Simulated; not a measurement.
# Co4Sn4Dy4, r2SCAN: a self-consistent calculation at fixed positions

Program: an electronic-structure code (development build), plane waves with its own PAW datasets. The cell is a slab in vacuum. It was generated, and needn't be a real material.

## Input

Lengths are in Å, energies in eV and positions fractional. Keys for the starting density, mixing and convergence are left out.

```yaml
crystal:
  lattice:
    - [4.587637, 0.0, 0.0]
    - [-0.029311, -7.227953, 0.0]
    - [0.0, 0.0, 23.79993288]
  atoms:
    - { symbol: Co, position: [0.24766, 0.15225, 0.51200214] }
    - { symbol: Co, position: [0.770242, 0.324714, 0.35714387] }
    - { symbol: Co, position: [0.273756, 0.64221, 0.64285614] }
    - { symbol: Co, position: [0.743833, 0.82911, 0.48208549] }
    - { symbol: Sn, position: [0.231749, 0.801248, 0.51728621] }
    - { symbol: Sn, position: [0.742566, 0.697554, 0.36524022] }
    - { symbol: Sn, position: [0.253518, 0.298067, 0.63200852] }
    - { symbol: Sn, position: [0.773328, 0.173863, 0.4740027] }
    - { symbol: Dy, position: [0.26875, 0.015592, 0.40621317] }
    - { symbol: Dy, position: [0.761119, 0.468576, 0.55654753] }
    - { symbol: Dy, position: [0.233138, 0.509763, 0.43610647] }
    - { symbol: Dy, position: [0.810351, 0.96218, 0.58745635] }
kpoints:
  mp_grid: { grid: [4, 3, 1], shift: [0.5, 0.5, 0.0] }
magnetization:
  spin_polarized: false
scf:
  occupations: { method: fermi_dirac }
hamiltonian:
  pseudopotentials: { kind: paw }
  xc: r2scan
efield:
  axis: 3
  dipole_correction: true
basis:
  ecutwfc: 500
```

## Result

- Free energy: -87129.0360 eV per cell, -7260.7530 eV per atom (its zero depends on the PAW datasets)
- Energy extrapolated to zero smearing: -87128.2584 eV per cell
- Valence electrons: 204
- k-points at the start of the run: 6
- Spin: not polarised

Electrons near each atom are the smooth valence density's integral over a sphere (radii in Å: Co 1.39, Sn 1.40, Dy 1.40). The spheres may overlap, only waves up to 11 Å⁻¹ are summed, and the values aren't ionic charges.

| Atom | Electrons |
|---|---|
| Co 1 | 16.82 |
| Co 2 | 16.11 |
| Co 3 | 16.15 |
| Co 4 | 16.85 |
| Sn 5 | 12.65 |
| Sn 6 | 12.22 |
| Sn 7 | 12.26 |
| Sn 8 | 12.65 |
| Dy 9 | 17.86 |
| Dy 10 | 17.81 |
| Dy 11 | 17.83 |
| Dy 12 | 17.87 |

Long-wave Fourier components of the smooth valence density, as the integral over the cell of the density times exp(-iG·r), in electrons:

| h k l | d, Å | Re | Im |
|---|---|---|---|
| 0 0 1 | 23.800 | -171 | -3.05 |
| 0 0 2 | 11.900 | 92.4 | 4.52 |
| 0 0 3 | 7.933 | -15.3 | -3.92 |
| 0 1 0 | 7.228 | 1.19 | -0.11 |
| 0 1 1 | 6.916 | -12.2 | -2.79 |
| 0 1 -1 | 6.916 | -1.95 | 2.23 |
| 0 1 2 | 6.178 | 25.1 | 4.42 |
| 0 1 -2 | 6.178 | 13.5 | -2.06 |
| 0 0 4 | 5.950 | -22.4 | 2.01 |
| 0 1 3 | 5.343 | -27.3 | -3.76 |
| 0 1 -3 | 5.343 | -25.0 | -0.14 |
| 0 0 5 | 4.760 | 15.0 | -0.11 |
| 0 1 4 | 4.594 | 15.6 | 1.54 |
| 0 1 -4 | 4.594 | 26.0 | 2.49 |

This state isn't known to be the ground state. Spin polarisation was switched off, and a magnetic state may lie much lower.
